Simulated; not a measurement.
# O8H4Cr4, PBE +U: a self-consistent calculation at fixed positions

Program: an electronic-structure code (development build), plane waves with its own PAW datasets. The cell is a known structure type with other elements put in, at an estimated volume. It was generated, and needn't be a real material.

## Input

Lengths are in Å, energies in eV and positions fractional. Keys for the starting density, mixing and convergence are left out.

```yaml
crystal:
  lattice:
    - [9.74751833, 0.0, 0.0]
    - [0.0, 4.33267488, 0.0]
    - [0.0, 0.0, 2.96346161]
  atoms:
    - { symbol: O, position: [0.308, 0.991, 0.0] }
    - { symbol: O, position: [0.808, 0.991, 0.0] }
    - { symbol: O, position: [0.058, 0.009, 0.5] }
    - { symbol: O, position: [0.558, 0.009, 0.5] }
    - { symbol: H, position: [0.246, 0.178, 0.0] }
    - { symbol: H, position: [0.746, 0.178, 0.0] }
    - { symbol: H, position: [0.496, 0.822, 0.5] }
    - { symbol: H, position: [0.996, 0.822, 0.5] }
    - { symbol: Cr, position: [0.0, 0.25, 0.0], spin: 3.0 }
    - { symbol: Cr, position: [0.5, 0.25, 0.0], spin: 3.0 }
    - { symbol: Cr, position: [0.25, 0.75, 0.5], spin: -3.0 }
    - { symbol: Cr, position: [0.75, 0.75, 0.5], spin: -3.0 }
    - { symbol: O, position: [0.153, 0.486, 0.0] }
    - { symbol: O, position: [0.653, 0.486, 0.0] }
    - { symbol: O, position: [0.403, 0.514, 0.5] }
    - { symbol: O, position: [0.903, 0.514, 0.5] }
kpoints:
  mp_grid: { grid: [2, 4, 6], shift: [0.0, 0.5, 0.5] }
magnetization:
  spin_polarized: true
scf:
  occupations: { method: fermi_dirac, width: 0.0343 }
hamiltonian:
  pseudopotentials: { kind: paw }
  xc: pbe
  hubbard:
    projectors: all-electron-ortho-atomic
    sites: [{ species: Cr, l: d, u_eff: 1.81 }]
basis:
  ecutwfc: 420
```

## Result

- Free energy: -18113.5155 eV per cell, -1132.0947 eV per atom (its zero depends on the PAW datasets)
- Energy extrapolated to zero smearing: -18113.5155 eV per cell
- Valence electrons: 108
- k-points at the start of the run: 12
- Spin: collinear
- Total spin moment of the cell: about 0.0 μB

Electrons near each atom are the smooth valence density's integral over a sphere (radii in Å: O 0.95, H 0.66, Cr 1.40). The spheres may overlap, only waves up to 11 Å⁻¹ are summed, and the values aren't ionic charges. The spin moments are the program's own, from other spheres that don't overlap.

| Atom | Electrons | Spin moment, μB |
|---|---|---|
| O 1 | 5.96 | 0.00 |
| O 2 | 5.96 | 0.00 |
| O 3 | 5.96 | 0.00 |
| O 4 | 5.96 | 0.00 |
| H 5 | 0.98 | 0.00 |
| H 6 | 0.98 | 0.00 |
| H 7 | 0.98 | 0.00 |
| H 8 | 0.98 | 0.00 |
| Cr 9 | 14.30 | 2.18 |
| Cr 10 | 14.30 | 2.18 |
| Cr 11 | 14.30 | -2.18 |
| Cr 12 | 14.30 | -2.18 |
| O 13 | 5.76 | 0.02 |
| O 14 | 5.76 | 0.02 |
| O 15 | 5.76 | -0.02 |
| O 16 | 5.76 | -0.02 |

Long-wave Fourier components of the smooth valence density, as the integral over the cell of the density times exp(-iG·r), in electrons:

| h k l | d, Å | Re | Im |
|---|---|---|---|
| 0 1 0 | 4.333 | 0.95 | 0.00 |
| 2 1 0 | 3.238 | -2.34 | -37.0 |
| 2 -1 0 | 3.238 | 2.34 | 37.0 |
| 2 0 1 | 2.532 | 14.0 | -4.49 |
| 2 0 -1 | 2.532 | 14.0 | -4.49 |
| 0 1 1 | 2.446 | 0.00 | -34.1 |
| 0 1 -1 | 2.446 | 0.00 | -34.1 |
| 4 0 0 | 2.437 | 23.7 | -5.22 |
| 2 1 1 | 2.186 | -6.23 | 21.8 |
| 2 1 -1 | 2.186 | -6.23 | 21.8 |
| 2 -1 1 | 2.186 | -6.23 | 21.8 |
| 2 -1 -1 | 2.186 | -6.23 | 21.8 |
| 0 2 0 | 2.166 | -2.97 | 0.00 |
| 4 1 0 | 2.124 | 12.2 | -21.5 |

This state isn't known to be the ground state.
